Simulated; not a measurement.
# Sm2Se2, PBE: a self-consistent calculation at fixed positions

Program: an electronic-structure code (development build), plane waves with its own PAW datasets. The cell is a known structure type with other elements put in, at an estimated volume. It was generated, and needn't be a real material.

## Input

Lengths are in Å, energies in eV and positions fractional. Keys for the starting density, mixing and convergence are left out.

```yaml
crystal:
  lattice:
    - [3.030375, 6.06075, 3.030375]
    - [3.030375, 0.0, 3.030375]
    - [-3.030375, 0.0, 3.030375]
  atoms:
    - { symbol: Sm, position: [0.0, 0.5, 0.5] }
    - { symbol: Sm, position: [0.5, 0.5, 0.0] }
    - { symbol: Se, position: [0.0, 0.0, 0.0] }
    - { symbol: Se, position: [0.5, 0.0, 0.5] }
kpoints:
  mp_grid: { grid: [3, 5, 4], shift: [0.5, 0.5, 0.0] }
magnetization:
  spin_polarized: true
  magnetic_field: -223.43
scf:
  occupations: { method: fermi_dirac }
hamiltonian:
  pseudopotentials: { kind: paw }
  xc: pbe
basis:
  ecutwfc: 420
```

## Result

- Free energy: -27435.6705 eV per cell, -6858.9176 eV per atom (its zero depends on the PAW datasets)
- Energy extrapolated to zero smearing: -27435.4288 eV per cell
- Valence electrons: 64
- k-points at the start of the run: 24
- Spin: collinear
- Total spin moment of the cell: about -11.9 μB

Electrons near each atom are the smooth valence density's integral over a sphere (radii in Å: Sm 1.40, Se 1.40). The spheres may overlap, only waves up to 11 Å⁻¹ are summed, and the values aren't ionic charges. The spin moments are the program's own, from other spheres that don't overlap.

| Atom | Electrons | Spin moment, μB |
|---|---|---|
| Sm 1 | 13.75 | -5.70 |
| Sm 2 | 13.75 | -5.70 |
| Se 3 | 15.14 | 0.06 |
| Se 4 | 15.14 | 0.06 |

Long-wave Fourier components of the smooth valence density, as its integral over the cell times exp(-iG·r), in electrons:

| h k l | d, Å | Re | Im |
|---|---|---|---|
| 0 1 0 | 3.499 | 3.99 | 0.00 |
| 1 0 1 | 3.499 | 3.99 | 0.00 |
| 1 0 -1 | 3.499 | 3.99 | 0.00 |
| 2 1 0 | 3.499 | 3.99 | 0.00 |
| 1 1 1 | 3.030 | 39.8 | 0.00 |
| 1 1 -1 | 3.030 | 39.8 | 0.00 |
| 2 0 0 | 3.030 | 39.8 | 0.00 |
| 3 1 -1 | 2.143 | 28.3 | 0.00 |
| 0 0 2 | 2.143 | 28.3 | 0.00 |
| 1 -1 1 | 2.143 | 28.3 | 0.00 |
| 1 -1 -1 | 2.143 | 28.3 | 0.00 |
| 2 2 0 | 2.143 | 28.3 | 0.00 |
| 3 1 1 | 2.143 | 28.3 | 0.00 |
| 3 2 1 | 1.827 | 5.21 | 0.00 |

This state isn't known to be the ground state. An open f shell has many self-consistent states, and a run often ends in a higher one.
